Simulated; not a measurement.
# Sn4Pd4Pb4, PBE with spin-orbit coupling: a self-consistent calculation at fixed positions

Program: an electronic-structure code (development build), plane waves with its own PAW datasets. The cell is a known structure type with other elements put in, then strained and with its atoms displaced. It was generated, and needn't be a real material.

## Input

Lengths are in Å, energies in eV and positions fractional. Keys for the starting density, mixing and convergence are left out.

```yaml
crystal:
  lattice:
    - [7.478183, 0.064209, 0.108665]
    - [0.040788, 4.86526, 0.058309]
    - [0.118716, 0.100281, 7.985829]
  atoms:
    - { symbol: Sn, position: [0.307302, 0.260899, 0.40945] }
    - { symbol: Sn, position: [0.196695, 0.760347, 0.909407] }
    - { symbol: Sn, position: [0.789475, 0.247932, 0.090283] }
    - { symbol: Sn, position: [0.705802, 0.755094, 0.588584] }
    - { symbol: Pd, position: [0.200386, 0.248847, 0.101172] }
    - { symbol: Pd, position: [0.300359, 0.748825, 0.592136] }
    - { symbol: Pd, position: [0.704233, 0.252022, 0.416841] }
    - { symbol: Pd, position: [0.81353, 0.755835, 0.909151] }
    - { symbol: Pb, position: [0.011585, 0.237126, 0.701357] }
    - { symbol: Pb, position: [0.49532, 0.736194, 0.201541] }
    - { symbol: Pb, position: [0.493573, 0.25548, 0.796688] }
    - { symbol: Pb, position: [0.998352, 0.752358, 0.302934] }
kpoints:
  mp_grid: { grid: [3, 4, 3], shift: [0.5, 0.5, 0.0] }
magnetization:
  noncollinear: true
  spin_orbit: true
scf:
  occupations: { method: fermi_dirac, width: 0.0129 }
hamiltonian:
  pseudopotentials: { kind: paw_fr }
  xc: pbe
basis:
  ecutwfc: 420
```

## Result

- Free energy: -99787.5228 eV per cell, -8315.6269 eV per atom (its zero depends on the PAW datasets)
- Energy extrapolated to zero smearing: -99787.5210 eV per cell
- Valence electrons: 184
- k-points at the start of the run: 18
- Spin: spinor wavefunctions, with every site's spin moment under 0.01 μB

Electrons near each atom are the smooth valence density's integral over a sphere (radii in Å: Sn 1.40, Pd 1.40, Pb 1.40). The spheres may overlap, only waves up to 11 Å⁻¹ are summed, and the values aren't ionic charges.

| Atom | Electrons |
|---|---|
| Sn 1 | 12.24 |
| Sn 2 | 12.23 |
| Sn 3 | 12.20 |
| Sn 4 | 12.22 |
| Pd 5 | 17.21 |
| Pd 6 | 17.22 |
| Pd 7 | 17.22 |
| Pd 8 | 17.21 |
| Pb 9 | 11.99 |
| Pb 10 | 11.98 |
| Pb 11 | 11.97 |
| Pb 12 | 11.98 |

Long-wave Fourier components of the smooth valence density, as its integral over the cell times exp(-iG·r), in electrons:

| h k l | d, Å | Re | Im |
|---|---|---|---|
| 0 0 1 | 7.981 | -1.53 | -0.06 |
| 1 0 0 | 7.475 | 1.01 | -1.36 |
| 1 0 1 | 5.537 | 15.2 | 0.56 |
| 1 0 -1 | 5.378 | 14.7 | -1.56 |
| 0 1 0 | 4.864 | 0.55 | -0.01 |
| 0 1 1 | 4.199 | -14.6 | 2.86 |
| 0 1 -1 | 4.109 | 16.8 | -1.49 |
| 1 1 0 | 4.108 | 2.58 | 3.24 |
| 1 -1 0 | 4.046 | 3.00 | -1.70 |
| 0 0 2 | 3.991 | 8.42 | -1.00 |
| 2 0 0 | 3.737 | -37.7 | 2.45 |
| 1 1 1 | 3.708 | -12.3 | 0.54 |
| 1 -1 -1 | 3.615 | 10.8 | -1.67 |
| 1 -1 1 | 3.603 | 13.0 | -1.79 |

This state isn't known to be the ground state.
